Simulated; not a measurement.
# Tl4Gd2O8, a composed functional: a self-consistent calculation at fixed positions

Program: an electronic-structure code (development build), plane waves with its own PAW datasets. The cell is a known structure type with other elements put in, then strained and with its atoms displaced. It was generated, and needn't be a real material.

## Input

Lengths are in Å, energies in eV and positions fractional. Keys for the starting density, mixing and convergence are left out.

```yaml
crystal:
  lattice:
    - [3.450031, 0.005431, -0.002171]
    - [1.716015, -5.671058, -0.025942]
    - [0.006842, -0.047264, -10.884957]
  atoms:
    - { symbol: Tl, position: [0.393012, 0.261928, 0.929197] }
    - { symbol: Tl, position: [0.62754, 0.730371, 0.426162] }
    - { symbol: Tl, position: [0.650175, 0.732602, 0.074544] }
    - { symbol: Tl, position: [0.354227, 0.26964, 0.573692] }
    - { symbol: Gd, position: [0.120637, 0.781329, 0.754763] }
    - { symbol: Gd, position: [0.918464, 0.206871, 0.252866] }
    - { symbol: O, position: [0.281855, 0.419948, 0.372391] }
    - { symbol: O, position: [0.715125, 0.572615, 0.869699] }
    - { symbol: O, position: [0.721033, 0.573218, 0.626457] }
    - { symbol: O, position: [0.275879, 0.432864, 0.129614] }
    - { symbol: O, position: [0.006444, 0.006358, 0.000667] }
    - { symbol: O, position: [0.012669, 0.993707, 0.49568] }
    - { symbol: O, position: [0.469629, 0.086971, 0.746997] }
    - { symbol: O, position: [0.521289, 0.918462, 0.250517] }
kpoints:
  mp_grid: { grid: [5, 3, 2], shift: [0.0, 0.0, 0.5] }
magnetization:
  spin_polarized: false
scf:
  occupations: { method: fermi_dirac, width: 0.047 }
  lower_state_search: "off"
hamiltonian:
  pseudopotentials: { kind: paw }
  xc: { exchange: slater, correlation: lyp }
basis:
  ecutwfc: 420
```

## Result

- Free energy: -66604.8226 eV per cell, -4757.4873 eV per atom (its zero depends on the PAW datasets)
- Energy extrapolated to zero smearing: -66604.4756 eV per cell
- Valence electrons: 136
- k-points at the start of the run: 15
- Spin: not polarised

Electrons near each atom are the smooth valence density's integral over a sphere (radii in Å: Tl 1.40, Gd 1.40, O 0.95). The spheres may overlap, only waves up to 11 Å⁻¹ are summed, and the values aren't ionic charges.

| Atom | Electrons |
|---|---|
| Tl 1 | 11.23 |
| Tl 2 | 11.23 |
| Tl 3 | 11.22 |
| Tl 4 | 11.24 |
| Gd 5 | 15.76 |
| Gd 6 | 15.79 |
| O 7 | 5.47 |
| O 8 | 5.48 |
| O 9 | 5.47 |
| O 10 | 5.46 |
| O 11 | 5.46 |
| O 12 | 5.45 |
| O 13 | 5.56 |
| O 14 | 5.59 |

Long-wave Fourier components of the smooth valence density, as its integral over the cell times exp(-iG·r), in electrons:

| h k l | d, Å | Re | Im |
|---|---|---|---|
| 0 0 1 | 10.885 | -0.01 | -0.47 |
| 0 1 0 | 5.674 | 3.15 | 0.01 |
| 0 0 2 | 5.442 | -5.27 | 1.20 |
| 0 1 1 | 5.049 | -11.2 | -0.75 |
| 0 1 -1 | 5.013 | 12.0 | 1.53 |
| 0 1 2 | 3.945 | -6.08 | 0.42 |
| 0 1 -2 | 3.910 | -5.79 | -1.18 |
| 0 0 3 | 3.628 | -0.12 | -0.52 |
| 1 0 0 | 3.304 | -5.56 | -2.25 |
| 1 1 0 | 3.298 | -7.12 | -1.63 |
| 1 0 -1 | 3.163 | -11.0 | 3.47 |
| 1 0 1 | 3.160 | 10.4 | -0.63 |
| 1 1 1 | 3.159 | -13.4 | 3.28 |
| 1 1 -1 | 3.153 | 14.7 | 0.12 |

This state isn't known to be the ground state.
